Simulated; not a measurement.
# RuLu, PBE0: a self-consistent calculation at fixed positions

Program: an electronic-structure code (development build), plane waves with its own PAW datasets. The cell is strained, with displaced atoms. It was generated, and needn't be a real material.

## Input

Lengths are in Å, energies in eV and positions fractional. Keys for the starting density, mixing and convergence are left out.

```yaml
crystal:
  lattice:
    - [3.343277, -0.006197, 0.008731]
    - [-0.006197, 3.333476, 0.002177]
    - [0.008731, 0.002177, 3.354097]
  atoms:
    - { symbol: Ru, position: [0.469332, 0.452898, 0.512222], spin: 2.0 }
    - { symbol: Lu, position: [0.997929, 0.951009, 0.087087], spin: 0.0 }
kpoints:
  mp_grid: { grid: [5, 5, 5], shift: [0, 0, 0] }
magnetization:
  spin_polarized: true
scf:
  occupations: { method: fermi_dirac, width: 0.0562 }
hamiltonian:
  pseudopotentials: { kind: paw }
  xc: pbe0
basis:
  ecutwfc: 420
```

## Result

- Free energy: -20610.4040 eV per cell, -10305.2020 eV per atom (its zero depends on the PAW datasets)
- Energy extrapolated to zero smearing: -20610.4036 eV per cell
- Valence electrons: 41
- k-points at the start of the run: 63
- Spin: collinear
- Total spin moment of the cell: about -0.4 μB

Electrons near each atom are the smooth valence density's integral over a sphere (radii in Å: Ru 1.40, Lu 1.40). The spheres may overlap, only waves up to 11 Å⁻¹ are summed, and the values aren't ionic charges. The spin moments are the program's own, from other spheres that don't overlap.

| Atom | Electrons | Spin moment, μB |
|---|---|---|
| Ru 1 | 15.21 | -0.32 |
| Lu 2 | 23.13 | -0.01 |

Long-wave Fourier components of the smooth valence density, as the integral over the cell of the density times exp(-iG·r), in electrons:

| h k l | d, Å | Re | Im |
|---|---|---|---|
| 0 0 1 | 3.354 | 4.98 | -8.74 |
| 1 0 0 | 3.343 | 7.81 | -1.82 |
| 0 1 0 | 3.333 | 7.21 | 2.43 |
| 1 0 1 | 2.374 | 20.0 | -6.57 |
| 0 1 1 | 2.366 | 21.4 | -1.83 |
| 1 -1 0 | 2.365 | 21.4 | -5.00 |
| 0 1 -1 | 2.363 | 16.5 | 13.7 |
| 1 0 -1 | 2.362 | 19.5 | 9.72 |
| 1 1 0 | 2.356 | 20.3 | 8.07 |
| 1 -1 1 | 1.935 | 2.75 | -8.08 |
| 1 1 1 | 1.932 | 6.85 | -4.88 |
| 1 -1 -1 | 1.930 | 6.31 | 3.17 |
| 1 1 -1 | 1.924 | 3.26 | 6.32 |
| 0 0 2 | 1.677 | 8.65 | -9.66 |

This state isn't known to be the ground state.
